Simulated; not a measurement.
# ReYBa2O6, r2SCAN: a self-consistent calculation at fixed positions

Program: an electronic-structure code (development build), plane waves with its own PAW datasets. The cell is a known structure type with other elements put in, at an estimated volume. It was generated, and needn't be a real material.

## Input

Lengths are in Å, energies in eV and positions fractional. Keys for the starting density, mixing and convergence are left out.

```yaml
crystal:
  lattice:
    - [0.0, 4.24669612, 4.24669612]
    - [4.24669612, 0.0, 4.24669612]
    - [4.24669612, 4.24669612, 0.0]
  atoms:
    - { symbol: Re, position: [0.0, 0.0, 0.0], spin: 2.0 }
    - { symbol: "Y", position: [0.5, 0.5, 0.5] }
    - { symbol: Ba, position: [0.25, 0.25, 0.25] }
    - { symbol: Ba, position: [0.75, 0.75, 0.75] }
    - { symbol: O, position: [0.762557049, 0.237442951, 0.237442951] }
    - { symbol: O, position: [0.237442951, 0.762557049, 0.762557049] }
    - { symbol: O, position: [0.237442951, 0.762557049, 0.237442951] }
    - { symbol: O, position: [0.762557049, 0.237442951, 0.762557049] }
    - { symbol: O, position: [0.237442951, 0.237442951, 0.762557049] }
    - { symbol: O, position: [0.762557049, 0.762557049, 0.237442951] }
kpoints:
  mp_grid: { grid: [4, 4, 4], shift: [0.0, 0.0, 0.0] }
magnetization:
  spin_polarized: true
scf:
  occupations: { method: fermi_dirac, width: 0.0538 }
hamiltonian:
  pseudopotentials: { kind: paw }
  xc: r2scan
basis:
  ecutwfc: 500
```

## Result

- Free energy: -30094.4404 eV per cell, -3009.4440 eV per atom (its zero depends on the PAW datasets)
- Energy extrapolated to zero smearing: -30094.4218 eV per cell
- Valence electrons: 82
- k-points at the start of the run: 8
- Spin: collinear
- Total spin moment of the cell: about 2.0 μB

Electrons near each atom are the smooth valence density's integral over a sphere (radii in Å: Re 1.40, Y 1.40, Ba 1.40, O 0.95). The spheres may overlap, only waves up to 11 Å⁻¹ are summed, and the values aren't ionic charges. The spin moments are the program's own, from other spheres that don't overlap.

| Atom | Electrons | Spin moment, μB |
|---|---|---|
| Re 1 | 13.94 | 0.99 |
| Y 2 | 9.14 | 0.02 |
| Ba 3 | 7.33 | 0.01 |
| Ba 4 | 7.33 | 0.01 |
| O 5 | 5.72 | 0.03 |
| O 6 | 5.72 | 0.03 |
| O 7 | 5.72 | 0.03 |
| O 8 | 5.72 | 0.03 |
| O 9 | 5.72 | 0.03 |
| O 10 | 5.72 | 0.03 |

Long-wave Fourier components of the smooth valence density, as its integral over the cell times exp(-iG·r), in electrons:

| h k l | d, Å | Re | Im |
|---|---|---|---|
| 0 0 1 | 4.904 | 6.14 | 0.00 |
| 0 1 0 | 4.904 | 6.14 | 0.00 |
| 1 0 0 | 4.904 | 6.14 | 0.00 |
| 1 1 1 | 4.904 | 6.14 | 0.00 |
| 0 1 1 | 4.247 | 17.5 | 0.00 |
| 1 0 1 | 4.247 | 17.5 | 0.00 |
| 1 1 0 | 4.247 | 17.5 | 0.00 |
| 0 1 -1 | 3.003 | 11.2 | 0.00 |
| 1 0 -1 | 3.003 | 11.2 | 0.00 |
| 1 1 2 | 3.003 | 11.2 | 0.00 |
| 1 2 1 | 3.003 | 11.2 | 0.00 |
| 1 -1 0 | 3.003 | 11.2 | 0.00 |
| 2 1 1 | 3.003 | 11.2 | 0.00 |
| 0 1 2 | 2.561 | 1.73 | 0.00 |

This state isn't known to be the ground state.
